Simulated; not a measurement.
# Ir4Er4Si4NdB6, PBE: a self-consistent calculation at fixed positions

Program: an electronic-structure code (development build), plane waves with its own PAW datasets. The cell is a stack of two films. It was generated, and needn't be a real material.

## Input

Lengths are in Å, energies in eV and positions fractional. Keys for the starting density, mixing and convergence are left out.

```yaml
crystal:
  lattice:
    - [6.197352, -0.000468, 0.000685]
    - [-0.000309, 4.087245, 0.001688]
    - [0.001246, 0.004654, 11.268341]
  atoms:
    - { symbol: Ir, position: [0.010176, 0.678759, 0.671908] }
    - { symbol: Ir, position: [0.82049, 0.122094, 0.309185] }
    - { symbol: Ir, position: [0.531057, 0.65702, 0.396164] }
    - { symbol: Ir, position: [0.34452, 0.21593, 0.038333] }
    - { symbol: Er, position: [0.674554, 0.718346, 0.133444] }
    - { symbol: Er, position: [0.190018, 0.216828, 0.484927] }
    - { symbol: Er, position: [0.187443, 0.678556, 0.228953] }
    - { symbol: Er, position: [0.704547, 0.182619, 0.573493] }
    - { symbol: Si, position: [0.882932, 0.712668, 0.416648] }
    - { symbol: Si, position: [0.994691, 0.167739, 0.076417] }
    - { symbol: Si, position: [0.419455, 0.68189, 0.619401] }
    - { symbol: Si, position: [0.478236, 0.180904, 0.272753] }
    - { symbol: Nd, position: [0.293823, 0.287432, 0.781915] }
    - { symbol: B, position: [0.79144, 0.476009, 0.783902] }
    - { symbol: B, position: [0.796, 0.071759, 0.770669] }
    - { symbol: B, position: [0.178149, 0.702358, 0.954768] }
    - { symbol: B, position: [0.963312, 0.767729, 0.829868] }
    - { symbol: B, position: [0.640266, 0.810035, 0.850187] }
    - { symbol: B, position: [0.425664, 0.747654, 0.942434] }
kpoints:
  mp_grid: { grid: [3, 5, 2], shift: [0.0, 0.0, 0.0] }
magnetization:
  spin_polarized: false
scf:
  occupations: { method: fermi_dirac }
  lower_state_search: "off"
hamiltonian:
  pseudopotentials: { kind: paw }
  xc: pbe
basis:
  ecutwfc: 420
```

## Result

- Free energy: -106896.7960 eV per cell, -5626.1472 eV per atom (its zero depends on the PAW datasets)
- Energy extrapolated to zero smearing: -106895.5460 eV per cell
- Valence electrons: 204
- k-points at the start of the run: 16
- Spin: not polarised

Electrons near each atom are the smooth valence density's integral over a sphere (radii in Å: Ir 1.40, Er 1.40, Si 1.40, Nd 1.40, B 1.15). The spheres may overlap, only waves up to 11 Å⁻¹ are summed, and the values aren't ionic charges.

| Atom | Electrons |
|---|---|
| Ir 1 | 16.57 |
| Ir 2 | 16.51 |
| Ir 3 | 16.35 |
| Ir 4 | 16.19 |
| Er 5 | 20.22 |
| Er 6 | 20.19 |
| Er 7 | 20.25 |
| Er 8 | 20.33 |
| Si 9 | 4.44 |
| Si 10 | 3.54 |
| Si 11 | 3.61 |
| Si 12 | 4.15 |
| Nd 13 | 11.77 |
| B 14 | 3.40 |
| B 15 | 3.34 |
| B 16 | 2.95 |
| B 17 | 3.64 |
| B 18 | 3.07 |
| B 19 | 3.29 |

Long-wave Fourier components of the smooth valence density, as its integral over the cell times exp(-iG·r), in electrons:

| h k l | d, Å | Re | Im |
|---|---|---|---|
| 0 0 1 | 11.268 | -25.0 | -23.5 |
| 1 0 0 | 6.197 | -3.96 | -3.81 |
| 0 0 2 | 5.634 | -4.62 | -19.4 |
| 1 0 1 | 5.431 | -7.60 | -0.22 |
| 1 0 -1 | 5.430 | -14.2 | -22.2 |
| 1 0 2 | 4.169 | -7.85 | -10.7 |
| 1 0 -2 | 4.168 | -30.5 | -1.93 |
| 0 1 0 | 4.087 | -2.28 | -1.37 |
| 0 1 1 | 3.843 | 16.0 | 20.6 |
| 0 1 -1 | 3.841 | -25.1 | 20.8 |
| 0 0 3 | 3.756 | -8.48 | -4.82 |
| 1 -1 0 | 3.412 | 12.4 | 11.8 |
| 1 1 0 | 3.412 | -8.22 | 15.8 |
| 0 1 2 | 3.310 | 19.2 | -33.3 |

This state isn't known to be the ground state.
